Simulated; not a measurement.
# Pt8Ti, PBE: a self-consistent calculation at fixed positions

Program: an electronic-structure code (development build), plane waves with its own PAW datasets. The cell is strained, with displaced atoms. It was generated, and needn't be a real material.

## Input

Lengths are in Å, energies in eV and positions fractional. Keys for the starting density, mixing and convergence are left out.

```yaml
crystal:
  lattice:
    - [-0.001583, -0.004409, 3.999461]
    - [4.210354, -4.211236, 2.002743]
    - [4.22878, 4.228078, -2.006121]
  atoms:
    - { symbol: Pt, position: [0.284838, 0.979642, 0.616152] }
    - { symbol: Pt, position: [0.357882, 0.284875, 0.958987] }
    - { symbol: Pt, position: [0.637849, 0.97322, 0.320456] }
    - { symbol: Pt, position: [0.640535, 0.626676, 0.030613] }
    - { symbol: Ti, position: [0.994962, 0.016276, 0.988607] }
    - { symbol: Pt, position: [0.99005, 0.299504, 0.331246] }
    - { symbol: Pt, position: [0.235468, 0.698667, 0.322375] }
    - { symbol: Pt, position: [0.894547, 0.707838, 0.695379] }
    - { symbol: Pt, position: [0.68828, 0.26698, 0.593649] }
kpoints:
  mp_grid: { grid: [5, 3, 3], shift: [0.5, 0.0, 0.5] }
magnetization:
  spin_polarized: false
scf:
  occupations: { method: fermi_dirac }
  lower_state_search: "off"
hamiltonian:
  pseudopotentials: { kind: paw }
  xc: pbe
basis:
  ecutwfc: 420
```

## Result

- Free energy: -102683.3414 eV per cell, -11409.2602 eV per atom (its zero depends on the PAW datasets)
- Energy extrapolated to zero smearing: -102683.2005 eV per cell
- Valence electrons: 156
- k-points at the start of the run: 23
- Spin: not polarised

Electrons near each atom are the smooth valence density's integral over a sphere (radii in Å: Pt 1.40, Ti 1.40). The spheres may overlap, only waves up to 11 Å⁻¹ are summed, and the values aren't ionic charges.

| Atom | Electrons |
|---|---|
| Pt 1 | 17.53 |
| Pt 2 | 17.00 |
| Pt 3 | 17.45 |
| Pt 4 | 17.02 |
| Ti 5 | 11.10 |
| Pt 6 | 17.22 |
| Pt 7 | 17.20 |
| Pt 8 | 17.05 |
| Pt 9 | 17.32 |

Long-wave Fourier components of the smooth valence density, as its integral over the cell times exp(-iG·r), in electrons:

| h k l | d, Å | Re | Im |
|---|---|---|---|
| 0 0 1 | 5.978 | -10.3 | -6.25 |
| 0 1 0 | 5.954 | 11.3 | -1.02 |
| 0 1 1 | 4.220 | -11.3 | 2.97 |
| 0 1 -1 | 4.217 | -14.6 | -0.93 |
| 1 1 -1 | 3.617 | -1.56 | 4.42 |
| 1 0 -1 | 3.615 | -4.55 | -2.16 |
| 1 1 0 | 3.613 | -1.27 | -3.79 |
| 1 0 0 | 3.611 | 0.38 | 5.13 |
| 0 0 2 | 2.989 | 4.38 | 0.82 |
| 0 2 0 | 2.977 | -19.6 | -4.81 |
| 1 1 -2 | 2.750 | 21.3 | -3.59 |
| 1 0 -2 | 2.749 | -24.8 | -5.83 |
| 1 1 1 | 2.745 | -7.96 | -2.23 |
| 1 2 -1 | 2.744 | -3.45 | -0.27 |

This state isn't known to be the ground state.
